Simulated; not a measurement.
# TbSb, a composed functional: a self-consistent calculation at fixed positions

Program: an electronic-structure code (development build), plane waves with its own PAW datasets. The cell is a known structure type with other elements put in, at an estimated volume. It was generated, and needn't be a real material.

## Input

Lengths are in Å, energies in eV and positions fractional. Keys for the starting density, mixing and convergence are left out.

```yaml
crystal:
  lattice:
    - [0.0, 3.031565, 3.031565]
    - [3.031565, 0.0, 3.031565]
    - [3.031565, 3.031565, 0.0]
  atoms:
    - { symbol: Tb, position: [0.0, 0.0, 0.0] }
    - { symbol: Sb, position: [0.5, 0.5, 0.5] }
kpoints:
  mp_grid: { grid: [5, 5, 5], shift: [0.0, 0.0, 0.0] }
magnetization:
  spin_polarized: false
scf:
  occupations: { method: fermi_dirac, width: 0.0209 }
  lower_state_search: standard
hamiltonian:
  pseudopotentials: { kind: paw }
  xc: { exchange: r2scan, correlation: pbe }
basis:
  ecutwfc: 500
```

## Result

- Free energy: -16451.4361 eV per cell, -8225.7181 eV per atom (its zero depends on the PAW datasets)
- Energy extrapolated to zero smearing: -16451.4359 eV per cell
- Valence electrons: 34
- k-points at the start of the run: 63 (the crystal's symmetry wasn't imposed)
- Spin: not polarised

Electrons near each atom are the smooth valence density's integral over a sphere (radii in Å: Tb 1.40, Sb 1.40). The spheres may overlap, only waves up to 11 Å⁻¹ are summed, and the values aren't ionic charges.

| Atom | Electrons |
|---|---|
| Tb 1 | 16.75 |
| Sb 2 | 13.40 |

Long-wave Fourier components of the smooth valence density, as its integral over the cell times exp(-iG·r), in electrons:

| h k l | d, Å | Re | Im |
|---|---|---|---|
| 0 0 1 | 3.501 | 2.73 | 0.00 |
| 0 1 0 | 3.501 | 2.73 | 0.00 |
| 1 0 0 | 3.501 | 2.73 | 0.00 |
| 1 1 1 | 3.501 | 2.73 | 0.00 |
| 0 1 1 | 3.032 | 20.6 | 0.00 |
| 1 0 1 | 3.032 | 20.6 | 0.00 |
| 1 1 0 | 3.032 | 20.6 | 0.00 |
| 1 2 1 | 2.144 | 14.7 | 0.00 |
| 2 1 1 | 2.144 | 14.7 | 0.00 |
| 0 1 -1 | 2.144 | 14.7 | 0.00 |
| 1 0 -1 | 2.144 | 14.7 | 0.00 |
| 1 1 2 | 2.144 | 14.7 | 0.00 |
| 1 -1 0 | 2.144 | 14.7 | 0.00 |
| 1 1 -1 | 1.828 | 1.61 | 0.00 |

This state isn't known to be the ground state.
